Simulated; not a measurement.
# VY3, PBE: a self-consistent calculation at fixed positions

Program: an electronic-structure code (development build), plane waves with its own PAW datasets. The cell is a known structure type with other elements put in, then strained and with its atoms displaced. It was generated, and needn't be a real material.

## Input

Lengths are in Å, energies in eV and positions fractional. Keys for the starting density, mixing and convergence are left out.

```yaml
crystal:
  lattice:
    - [4.565797, -0.009328, 0.056563]
    - [-0.009328, 4.593826, -0.0026]
    - [0.056563, -0.0026, 4.557315]
  atoms:
    - { symbol: V, position: [0.00892, 0.996359, 0.994713] }
    - { symbol: "Y", position: [0.000896, 0.496557, 0.498671] }
    - { symbol: "Y", position: [0.499863, 0.9953, 0.505522] }
    - { symbol: "Y", position: [0.517599, 0.495624, 0.001375] }
kpoints:
  mp_grid: { grid: [4, 4, 4], shift: [0.5, 0.0, 0.5] }
magnetization:
  spin_polarized: false
scf:
  occupations: { method: fermi_dirac }
  lower_state_search: "off"
hamiltonian:
  pseudopotentials: { kind: paw }
  xc: pbe
basis:
  ecutwfc: 420
```

## Result

- Free energy: -14456.5542 eV per cell, -3614.1385 eV per atom (its zero depends on the PAW datasets)
- Energy extrapolated to zero smearing: -14456.4515 eV per cell
- Valence electrons: 46
- k-points at the start of the run: 32
- Spin: not polarised

Electrons near each atom are the smooth valence density's integral over a sphere (radii in Å: V 1.40, Y 1.40). The spheres may overlap, only waves up to 11 Å⁻¹ are summed, and the values aren't ionic charges.

| Atom | Electrons |
|---|---|
| V 1 | 11.89 |
| Y 2 | 9.08 |
| Y 3 | 9.08 |
| Y 4 | 9.08 |

Long-wave Fourier components of the smooth valence density, as its integral over the cell times exp(-iG·r), in electrons:

| h k l | d, Å | Re | Im |
|---|---|---|---|
| 0 1 0 | 4.594 | 2.85 | 0.09 |
| 1 0 0 | 4.565 | 2.89 | 0.21 |
| 0 0 1 | 4.556 | 2.86 | 0.50 |
| 1 0 1 | 3.265 | 3.09 | 0.28 |
| 1 -1 0 | 3.245 | 2.97 | -1.15 |
| 0 1 -1 | 3.237 | 3.06 | -0.59 |
| 0 1 1 | 3.233 | 3.04 | 0.58 |
| 1 1 0 | 3.231 | 3.03 | -1.02 |
| 1 0 -1 | 3.186 | 3.05 | 0.07 |
| 1 -1 1 | 2.666 | 21.0 | -1.37 |
| 1 1 1 | 2.657 | 20.9 | -0.32 |
| 1 -1 -1 | 2.620 | 20.5 | -1.53 |
| 1 1 -1 | 2.615 | 20.5 | -0.50 |
| 0 2 0 | 2.297 | 17.6 | 0.88 |

This state isn't known to be the ground state.
